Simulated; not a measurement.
# CaK2C2O6, a composed functional: a self-consistent calculation at fixed positions

Program: an electronic-structure code (development build), plane waves with its own PAW datasets. The cell is strained, with displaced atoms. It was generated, and needn't be a real material.

## Input

Lengths are in Å, energies in eV and positions fractional. Keys for the starting density, mixing and convergence are left out.

```yaml
crystal:
  lattice:
    - [2.473691, 4.384769, 0.100278]
    - [-2.753746, 4.546459, 0.054156]
    - [0.145131, -2.876975, 5.884206]
  atoms:
    - { symbol: Ca, position: [0.996446, 0.018889, 0.002817] }
    - { symbol: K, position: [0.231083, 0.201732, 0.645375] }
    - { symbol: K, position: [0.782117, 0.777112, 0.355262] }
    - { symbol: C, position: [0.598872, 0.589251, 0.763959] }
    - { symbol: C, position: [0.423323, 0.40628, 0.239364] }
    - { symbol: O, position: [0.710517, 0.333335, 0.752197] }
    - { symbol: O, position: [0.731497, 0.737534, 0.769796] }
    - { symbol: O, position: [0.330365, 0.718602, 0.752512] }
    - { symbol: O, position: [0.275165, 0.694147, 0.236977] }
    - { symbol: O, position: [0.680097, 0.28443, 0.237594] }
    - { symbol: O, position: [0.278285, 0.270776, 0.234173] }
kpoints:
  mp_grid: { grid: [4, 4, 3], shift: [0.5, 0.0, 0.5] }
magnetization:
  spin_polarized: false
scf:
  occupations: { method: fermi_dirac }
  lower_state_search: "off"
hamiltonian:
  pseudopotentials: { kind: paw }
  xc: { exchange: { rpbe: 0.88, slater: 0.12 }, correlation: vwn5 }
basis:
  ecutwfc: 420
```

## Result

- Free energy: -8906.1959 eV per cell, -809.6542 eV per atom (its zero depends on the PAW datasets)
- Energy extrapolated to zero smearing: -8906.1959 eV per cell
- Valence electrons: 72
- k-points at the start of the run: 24
- Spin: not polarised

Electrons near each atom are the smooth valence density's integral over a sphere (radii in Å: Ca 1.40, K 1.40, C 1.06, O 0.95). The spheres may overlap, only waves up to 11 Å⁻¹ are summed, and the values aren't ionic charges.

| Atom | Electrons |
|---|---|
| Ca 1 | 8.69 |
| K 2 | 7.91 |
| K 3 | 7.91 |
| C 4 | 7.27 |
| C 5 | 6.77 |
| O 6 | 6.23 |
| O 7 | 6.11 |
| O 8 | 6.25 |
| O 9 | 5.96 |
| O 10 | 6.31 |
| O 11 | 6.12 |

Long-wave Fourier components of the smooth valence density, as its integral over the cell times exp(-iG·r), in electrons:

| h k l | d, Å | Re | Im |
|---|---|---|---|
| 0 0 1 | 5.932 | 1.89 | -0.07 |
| 0 1 0 | 4.484 | -2.13 | -0.15 |
| 1 0 0 | 4.292 | -3.81 | 0.42 |
| 1 1 -1 | 4.288 | -2.16 | 0.23 |
| 0 1 -1 | 4.107 | 8.68 | -0.80 |
| 1 1 0 | 4.042 | 7.65 | -1.35 |
| 1 0 -1 | 3.883 | 8.91 | 1.10 |
| 0 1 1 | 3.211 | -0.45 | -0.68 |
| 1 0 1 | 3.177 | 0.25 | -0.42 |
| 1 1 -2 | 3.095 | -0.21 | 1.63 |
| 0 0 2 | 2.966 | -27.9 | -1.06 |
| 1 1 1 | 2.830 | 23.6 | -0.75 |
| 0 1 -2 | 2.821 | 25.6 | -0.38 |
| 1 0 -2 | 2.720 | 25.8 | -0.59 |

This state isn't known to be the ground state.
